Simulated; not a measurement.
# YGa6Mn6, PBE: a self-consistent calculation at fixed positions

Program: an electronic-structure code (development build), plane waves with its own PAW datasets. The cell is a known structure type with other elements put in, at an estimated volume. It was generated, and needn't be a real material.

## Input

Lengths are in Å, energies in eV and positions fractional. Keys for the starting density, mixing and convergence are left out.

```yaml
crystal:
  lattice:
    - [2.555536, 4.426318, 0.0]
    - [-2.555536, 4.426318, 0.0]
    - [0.0, 0.0, 8.339459]
  atoms:
    - { symbol: "Y", position: [0.0, 0.0, 0.0] }
    - { symbol: Ga, position: [0.3333, 0.3334, 0.5] }
    - { symbol: Ga, position: [0.6666, 0.6667, 0.5] }
    - { symbol: Ga, position: [0.3333, 0.3334, 0.0] }
    - { symbol: Ga, position: [0.6666, 0.6667, 0.0] }
    - { symbol: Ga, position: [0.0, 0.0, 0.6624] }
    - { symbol: Ga, position: [0.0, 0.0, 0.3376] }
    - { symbol: Mn, position: [0.5, 0.5, 0.7525] }
    - { symbol: Mn, position: [0.5, 0.0, 0.7525] }
    - { symbol: Mn, position: [0.0, 0.5, 0.7525] }
    - { symbol: Mn, position: [0.0, 0.5, 0.2475] }
    - { symbol: Mn, position: [0.5, 0.0, 0.2475] }
    - { symbol: Mn, position: [0.5, 0.5, 0.2475] }
kpoints:
  mp_grid: { grid: [4, 4, 2], shift: [0.0, 0.0, 0.5] }
magnetization:
  spin_polarized: false
scf:
  occupations: { method: methfessel_paxton, width: 0.0813 }
  lower_state_search: "off"
hamiltonian:
  pseudopotentials: { kind: paw }
  xc: pbe
basis:
  ecutwfc: 420
```

## Result

- Free energy: -49941.2468 eV per cell, -3841.6344 eV per atom (its zero depends on the PAW datasets)
- Energy extrapolated to zero smearing: -49941.2449 eV per cell
- Valence electrons: 179
- k-points at the start of the run: 7
- Spin: not polarised

Electrons near each atom are the smooth valence density's integral over a sphere (radii in Å: Y 1.40, Ga 1.40, Mn 1.40). The spheres may overlap, only waves up to 11 Å⁻¹ are summed, and the values aren't ionic charges.

| Atom | Electrons |
|---|---|
| Y 1 | 9.01 |
| Ga 2 | 12.23 |
| Ga 3 | 12.23 |
| Ga 4 | 12.44 |
| Ga 5 | 12.44 |
| Ga 6 | 12.18 |
| Ga 7 | 12.18 |
| Mn 8 | 14.82 |
| Mn 9 | 14.82 |
| Mn 10 | 14.82 |
| Mn 11 | 14.82 |
| Mn 12 | 14.82 |
| Mn 13 | 14.82 |

Long-wave Fourier components of the smooth valence density, as its integral over the cell times exp(-iG·r), in electrons:

| h k l | d, Å | Re | Im |
|---|---|---|---|
| 0 0 1 | 8.339 | -1.67 | 0.00 |
| 0 1 0 | 4.426 | -17.5 | 0.01 |
| 1 0 0 | 4.426 | -17.5 | -0.01 |
| 1 1 0 | 4.426 | -17.5 | 0.00 |
| 0 0 2 | 4.170 | -33.8 | 0.00 |
| 0 1 1 | 3.910 | -4.31 | 0.00 |
| 0 1 -1 | 3.910 | -4.31 | 0.00 |
| 1 0 1 | 3.910 | -4.31 | 0.00 |
| 1 0 -1 | 3.910 | -4.31 | 0.00 |
| 1 1 1 | 3.910 | -4.31 | 0.00 |
| 1 1 -1 | 3.910 | -4.31 | 0.00 |
| 0 1 2 | 3.035 | -0.32 | 0.01 |
| 0 1 -2 | 3.035 | -0.32 | 0.01 |
| 1 0 2 | 3.035 | -0.32 | -0.01 |

This state isn't known to be the ground state.
